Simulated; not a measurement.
# In4O8Cd2, a composed functional: a self-consistent calculation at fixed positions

Program: an electronic-structure code (development build), plane waves with its own PAW datasets. The cell matches entry 8104161 of the Crystallography Open Database, at 0.982 times its volume per atom.

## Input

Lengths are in Å, energies in eV and positions fractional. Keys for the starting density, mixing and convergence are left out.

```yaml
crystal:
  lattice:
    - [0.0, 4.555823, 4.555823]
    - [4.555823, 0.0, 4.555823]
    - [4.555823, 4.555823, 0.0]
  atoms:
    - { symbol: In, position: [0.625, 0.625, 0.625] }
    - { symbol: In, position: [0.125, 0.625, 0.625] }
    - { symbol: In, position: [0.625, 0.625, 0.125] }
    - { symbol: In, position: [0.625, 0.125, 0.625] }
    - { symbol: O, position: [0.865, 0.865, 0.865] }
    - { symbol: O, position: [0.845, 0.385, 0.385] }
    - { symbol: O, position: [0.865, 0.865, 0.405] }
    - { symbol: O, position: [0.385, 0.845, 0.385] }
    - { symbol: O, position: [0.405, 0.865, 0.865] }
    - { symbol: O, position: [0.385, 0.385, 0.385] }
    - { symbol: O, position: [0.865, 0.405, 0.865] }
    - { symbol: O, position: [0.385, 0.385, 0.845] }
    - { symbol: Cd, position: [0.0, 0.0, 0.0] }
    - { symbol: Cd, position: [0.25, 0.25, 0.25] }
kpoints:
  mp_grid: { grid: [4, 4, 4], shift: [0.0, 0.0, 0.0] }
magnetization:
  spin_polarized: false
scf:
  occupations: { method: fermi_dirac, width: 0.0611 }
  lower_state_search: "off"
hamiltonian:
  pseudopotentials: { kind: paw }
  xc: { exchange: r2scan, correlation: pbe }
basis:
  ecutwfc: 500
```

## Result

- Free energy: -43534.4029 eV per cell, -3109.6002 eV per atom (its zero depends on the PAW datasets)
- Energy extrapolated to zero smearing: -43534.4029 eV per cell
- Valence electrons: 140
- k-points at the start of the run: 8
- Spin: not polarised

Electrons near each atom are the smooth valence density's integral over a sphere (radii in Å: In 1.40, O 0.95, Cd 1.40). The spheres may overlap, only waves up to 11 Å⁻¹ are summed, and the values aren't ionic charges.

| Atom | Electrons |
|---|---|
| In 1 | 11.59 |
| In 2 | 11.59 |
| In 3 | 11.59 |
| In 4 | 11.59 |
| O 5 | 5.74 |
| O 6 | 5.74 |
| O 7 | 5.74 |
| O 8 | 5.74 |
| O 9 | 5.74 |
| O 10 | 5.74 |
| O 11 | 5.74 |
| O 12 | 5.74 |
| Cd 13 | 18.88 |
| Cd 14 | 18.88 |

Long-wave Fourier components of the smooth valence density, as its integral over the cell times exp(-iG·r), in electrons:

| h k l | d, Å | Re | Im |
|---|---|---|---|
| 0 0 1 | 5.261 | -0.53 | 0.53 |
| 0 1 0 | 5.261 | -0.53 | 0.53 |
| 1 0 0 | 5.261 | -0.53 | 0.53 |
| 1 1 1 | 5.261 | -0.53 | -0.53 |
| 0 1 -1 | 3.221 | 28.7 | 0.00 |
| 1 0 -1 | 3.221 | 28.7 | 0.00 |
| 1 1 2 | 3.221 | 28.7 | 0.00 |
| 1 2 1 | 3.221 | 28.7 | 0.00 |
| 1 -1 0 | 3.221 | 28.7 | 0.00 |
| 2 1 1 | 3.221 | 28.7 | 0.00 |
| 0 1 2 | 2.747 | 21.8 | 21.8 |
| 0 2 1 | 2.747 | 21.8 | 21.8 |
| 1 0 2 | 2.747 | 21.8 | 21.8 |
| 1 1 -1 | 2.747 | 21.8 | -21.8 |

This state isn't known to be the ground state.
